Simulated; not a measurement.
# Tl3Y3Mg3, PBE: a self-consistent calculation at fixed positions

Program: an electronic-structure code (development build), plane waves with its own PAW datasets. The cell is strained, with displaced atoms. It was generated, and needn't be a real material.

## Input

Lengths are in Å, energies in eV and positions fractional. Keys for the starting density, mixing and convergence are left out.

```yaml
crystal:
  lattice:
    - [3.808233, 6.569943, 0.029299]
    - [-3.839798, 6.588167, 0.380483]
    - [-0.215179, 0.144963, 4.866277]
  atoms:
    - { symbol: Tl, position: [0.333413, 0.329523, 0.503848] }
    - { symbol: Tl, position: [0.669619, 0.66073, 0.507031] }
    - { symbol: "Y", position: [0.572657, 0.411897, 0.99827] }
    - { symbol: "Y", position: [0.430539, 0.996605, 0.000516] }
    - { symbol: "Y", position: [0.99944, 0.562709, 0.011898] }
    - { symbol: Tl, position: [0.012019, 0.009733, 0.98103] }
    - { symbol: Mg, position: [0.238632, 0.761499, 0.504438] }
    - { symbol: Mg, position: [0.756149, 0.997216, 0.501322] }
    - { symbol: Mg, position: [0.00449, 0.229481, 0.490217] }
kpoints:
  mp_grid: { grid: [3, 3, 4], shift: [0.0, 0.0, 0.5] }
magnetization:
  spin_polarized: false
scf:
  occupations: { method: fermi_dirac }
  lower_state_search: "off"
hamiltonian:
  pseudopotentials: { kind: paw }
  xc: pbe
basis:
  ecutwfc: 420
```

## Result

- Free energy: -51652.5007 eV per cell, -5739.1667 eV per atom (its zero depends on the PAW datasets)
- Energy extrapolated to zero smearing: -51652.4417 eV per cell
- Valence electrons: 102
- k-points at the start of the run: 18
- Spin: not polarised

Electrons near each atom are the smooth valence density's integral over a sphere (radii in Å: Tl 1.40, Y 1.40, Mg 1.40). The spheres may overlap, only waves up to 11 Å⁻¹ are summed, and the values aren't ionic charges.

| Atom | Electrons |
|---|---|
| Tl 1 | 11.46 |
| Tl 2 | 11.44 |
| Y 3 | 8.75 |
| Y 4 | 8.76 |
| Y 5 | 8.74 |
| Tl 6 | 11.45 |
| Mg 7 | 8.89 |
| Mg 8 | 8.90 |
| Mg 9 | 8.95 |

Long-wave Fourier components of the smooth valence density, as the integral over the cell of the density times exp(-iG·r), in electrons:

| h k l | d, Å | Re | Im |
|---|---|---|---|
| 0 1 0 | 6.597 | 3.67 | -1.93 |
| 1 0 0 | 6.593 | 2.85 | -0.78 |
| 1 1 0 | 6.570 | 2.47 | -1.42 |
| 0 0 1 | 4.845 | -12.0 | 1.13 |
| 0 1 1 | 4.123 | 2.73 | -0.14 |
| 1 1 1 | 4.017 | 3.21 | 0.67 |
| 1 0 -1 | 3.995 | 3.31 | -0.12 |
| 1 0 1 | 3.819 | 3.10 | -0.66 |
| 1 -1 0 | 3.812 | 11.3 | 2.82 |
| 1 2 0 | 3.799 | 12.4 | 1.39 |
| 2 1 0 | 3.797 | 10.9 | -6.84 |
| 1 1 -1 | 3.791 | 3.03 | -2.25 |
| 0 1 -1 | 3.718 | 3.24 | -2.32 |
| 0 2 0 | 3.299 | 5.35 | -0.64 |

This state isn't known to be the ground state.
